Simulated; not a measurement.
# Ge3LaCo, a composed functional: a self-consistent calculation at fixed positions

Program: an electronic-structure code (development build), plane waves with its own PAW datasets. The cell is strained, with displaced atoms. It was generated, and needn't be a real material.

## Input

Lengths are in Å, energies in eV and positions fractional. Keys for the starting density, mixing and convergence are left out.

```yaml
crystal:
  lattice:
    - [-0.048552, 4.259913, -0.007563]
    - [4.275332, -0.048552, 0.008493]
    - [2.103756, 2.114259, -4.803155]
  atoms:
    - { symbol: Ge, position: [0.852, 0.79201, 0.428861] }
    - { symbol: La, position: [0.328253, 0.297898, 0.36051] }
    - { symbol: Ge, position: [0.650356, 0.07936, 0.814125] }
    - { symbol: Ge, position: [0.12798, 0.599399, 0.802638] }
    - { symbol: Co, position: [0.981236, 0.989258, 0.993637] }
kpoints:
  mp_grid: { grid: [3, 3, 3], shift: [0, 0, 0] }
magnetization:
  spin_polarized: false
scf:
  occupations: { method: fermi_dirac, width: 0.0474 }
hamiltonian:
  pseudopotentials: { kind: paw }
  xc: { exchange: pbesol, correlation: pbesol, exx: { coeff: 0.129 } }
basis:
  ecutwfc: 420
```

## Result

The hybrid ran on the mesh above. Its free energy and density were then corrected to a 5×5×4 mesh, by adding the change that a PBEsol run showed between the two meshes.

- Free energy: -24054.6007 eV per cell, -4810.9201 eV per atom (its zero depends on the PAW datasets)
- Valence electrons: 70
- k-points at the start of the run: 14
- Spin: not polarised

Electrons near each atom are the smooth valence density's integral over a sphere (radii in Å: Ge 1.40, La 1.40, Co 1.39). The spheres may overlap, only waves up to 11 Å⁻¹ are summed, and the values aren't ionic charges.

| Atom | Electrons |
|---|---|
| Ge 1 | 13.33 |
| La 2 | 8.34 |
| Ge 3 | 13.44 |
| Ge 4 | 13.14 |
| Co 5 | 17.66 |

Long-wave Fourier components of the smooth valence density, as the integral over the cell of the density times exp(-iG·r), in electrons:

| h k l | d, Å | Re | Im |
|---|---|---|---|
| 0 0 1 | 4.804 | 8.23 | 12.1 |
| 0 1 0 | 3.911 | 16.1 | 7.20 |
| 0 1 1 | 3.900 | 12.6 | -3.93 |
| 1 0 1 | 3.899 | 9.01 | -0.93 |
| 1 0 0 | 3.889 | 19.2 | 6.38 |
| 1 -1 0 | 3.052 | 7.48 | 2.27 |
| 1 1 1 | 2.983 | 6.09 | 3.39 |
| 1 -1 1 | 2.582 | -10.4 | -14.9 |
| 1 -1 -1 | 2.570 | 3.29 | 26.6 |
| 0 1 -1 | 2.568 | 10.2 | -5.57 |
| 1 0 2 | 2.564 | 9.42 | 10.0 |
| 0 1 2 | 2.558 | 9.28 | 8.49 |
| 1 0 -1 | 2.555 | 7.05 | -2.85 |
| 1 1 0 | 2.535 | 1.65 | 28.2 |

This state isn't known to be the ground state. Spin polarisation was switched off, and a magnetic state may lie much lower.
